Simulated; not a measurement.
# Cl6Sc2, a composed functional: a self-consistent calculation at fixed positions

Program: an electronic-structure code (development build), plane waves with its own PAW datasets. The cell is strained, with displaced atoms. It was generated, and needn't be a real material.

## Input

Lengths are in Å, energies in eV and positions fractional. Keys for the starting density, mixing and convergence are left out.

```yaml
crystal:
  lattice:
    - [3.010702, 5.453454, 0.031041]
    - [-3.183679, 5.553323, -0.091132]
    - [0.17108, -3.701134, 5.724929]
  atoms:
    - { symbol: Cl, position: [0.086187, 0.413373, 0.23903] }
    - { symbol: Cl, position: [0.743056, 0.090388, 0.247585] }
    - { symbol: Cl, position: [0.419681, 0.752637, 0.246904] }
    - { symbol: Cl, position: [0.918134, 0.577547, 0.755415] }
    - { symbol: Cl, position: [0.258618, 0.91087, 0.754836] }
    - { symbol: Cl, position: [0.581886, 0.250175, 0.747172] }
    - { symbol: Sc, position: [0.33251, 0.332746, 0.005154] }
    - { symbol: Sc, position: [0.675872, 0.6579, 0.98807] }
kpoints:
  mp_grid: { grid: [4, 4, 3], shift: [0.5, 0.0, 0.5] }
magnetization:
  spin_polarized: false
scf:
  occupations: { method: fermi_dirac }
  lower_state_search: "off"
hamiltonian:
  pseudopotentials: { kind: paw }
  xc: { exchange: rpbe, correlation: vwn5 }
basis:
  ecutwfc: 420
```

## Result

- Free energy: -10951.5222 eV per cell, -1368.9403 eV per atom (its zero depends on the PAW datasets)
- Energy extrapolated to zero smearing: -10951.5222 eV per cell
- Valence electrons: 64
- k-points at the start of the run: 24
- Spin: not polarised

Electrons near each atom are the smooth valence density's integral over a sphere (radii in Å: Cl 1.28, Sc 1.40). The spheres may overlap, only waves up to 11 Å⁻¹ are summed, and the values aren't ionic charges.

| Atom | Electrons |
|---|---|
| Cl 1 | 6.31 |
| Cl 2 | 6.29 |
| Cl 3 | 6.28 |
| Cl 4 | 6.32 |
| Cl 5 | 6.29 |
| Cl 6 | 6.29 |
| Sc 7 | 9.53 |
| Sc 8 | 9.55 |

Long-wave Fourier components of the smooth valence density, as the integral over the cell of the density times exp(-iG·r), in electrons:

| h k l | d, Å | Re | Im |
|---|---|---|---|
| 0 0 1 | 5.701 | 18.7 | 0.37 |
| 1 1 -1 | 5.252 | -9.99 | -0.13 |
| 0 1 0 | 5.149 | -9.06 | -0.57 |
| 1 0 0 | 5.124 | -8.75 | 0.13 |
| 0 1 -1 | 4.692 | -7.80 | 0.30 |
| 1 1 0 | 4.605 | -8.44 | -0.31 |
| 1 0 -1 | 4.461 | -6.41 | 0.00 |
| 1 1 -2 | 3.393 | -8.28 | 0.33 |
| 1 0 1 | 3.382 | -6.64 | -0.13 |
| 0 1 1 | 3.305 | -8.01 | -0.47 |
| 1 2 -1 | 3.200 | 2.59 | 0.25 |
| 2 1 -1 | 3.112 | 1.14 | -0.32 |
| 1 -1 0 | 3.094 | 1.14 | -0.57 |
| 0 1 -2 | 2.953 | -4.59 | -0.01 |

This state isn't known to be the ground state.
